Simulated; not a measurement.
# CH4, PBE: a self-consistent calculation at fixed positions

Program: an electronic-structure code (development build), plane waves with its own PAW datasets. The system is an isolated atom, molecule or cluster in a periodic box.

## Input

Lengths are in Å, energies in eV and positions fractional. Keys for the starting density, mixing and convergence are left out.

```yaml
crystal:
  lattice:
    - [10.989333, 0.0, 0.0]
    - [0.0, 10.788876, 0.0]
    - [0.0, 0.0, 10.93974]
  atoms:
    - { symbol: C, position: [0.506450648, 0.526230295, 0.489913669] }
    - { symbol: H, position: [0.497452746, 0.430760901, 0.500642968] }
    - { symbol: H, position: [0.577096663, 0.546382531, 0.424820484] }
    - { symbol: H, position: [0.532535982, 0.569239099, 0.575179516] }
    - { symbol: H, position: [0.422903337, 0.564350853, 0.455916702] }
kpoints:
  mp_grid: { grid: [1, 1, 1], shift: [0.0, 0.0, 0.0] }
magnetization:
  spin_polarized: false
scf:
  occupations: { method: fixed }
  lower_state_search: "off"
hamiltonian:
  pseudopotentials: { kind: paw }
  xc: pbe
basis:
  ecutwfc: 420
```

## Result

- Free energy: -315.6320 eV per cell, -63.1264 eV per atom (its zero depends on the PAW datasets)
- Valence electrons: 8
- k-points at the start of the run: 1
- Spin: not polarised

Electrons near each atom are the smooth valence density's integral over a sphere (radii in Å: C 1.06, H 0.66). The spheres may overlap, only waves up to 11 Å⁻¹ are summed, and the values aren't ionic charges.

| Atom | Electrons |
|---|---|
| C 1 | 4.70 |
| H 2 | 0.93 |
| H 3 | 0.89 |
| H 4 | 0.88 |
| H 5 | 0.89 |

Long-wave Fourier components of the smooth valence density, as its integral over the cell times exp(-iG·r), in electrons:

| h k l | d, Å | Re | Im |
|---|---|---|---|
| 1 0 0 | 10.989 | -7.48 | 0.33 |
| 0 0 1 | 10.940 | -7.46 | -0.50 |
| 0 1 0 | 10.789 | -7.37 | 1.29 |
| 1 0 1 | 7.753 | 6.99 | 0.15 |
| 1 0 -1 | 7.753 | 6.98 | -0.70 |
| 1 1 0 | 7.699 | 6.83 | -1.49 |
| 1 -1 0 | 7.699 | 6.95 | 0.84 |
| 0 1 1 | 7.682 | 6.96 | -0.68 |
| 0 1 -1 | 7.682 | 6.80 | -1.64 |
| 1 1 1 | 6.296 | -6.47 | 0.89 |
| 1 1 -1 | 6.296 | -6.32 | 1.74 |
| 1 -1 1 | 6.296 | -6.44 | -1.17 |
| 1 -1 -1 | 6.296 | -6.54 | -0.40 |
| 2 0 0 | 5.495 | 6.12 | -0.59 |

This state isn't known to be the ground state.
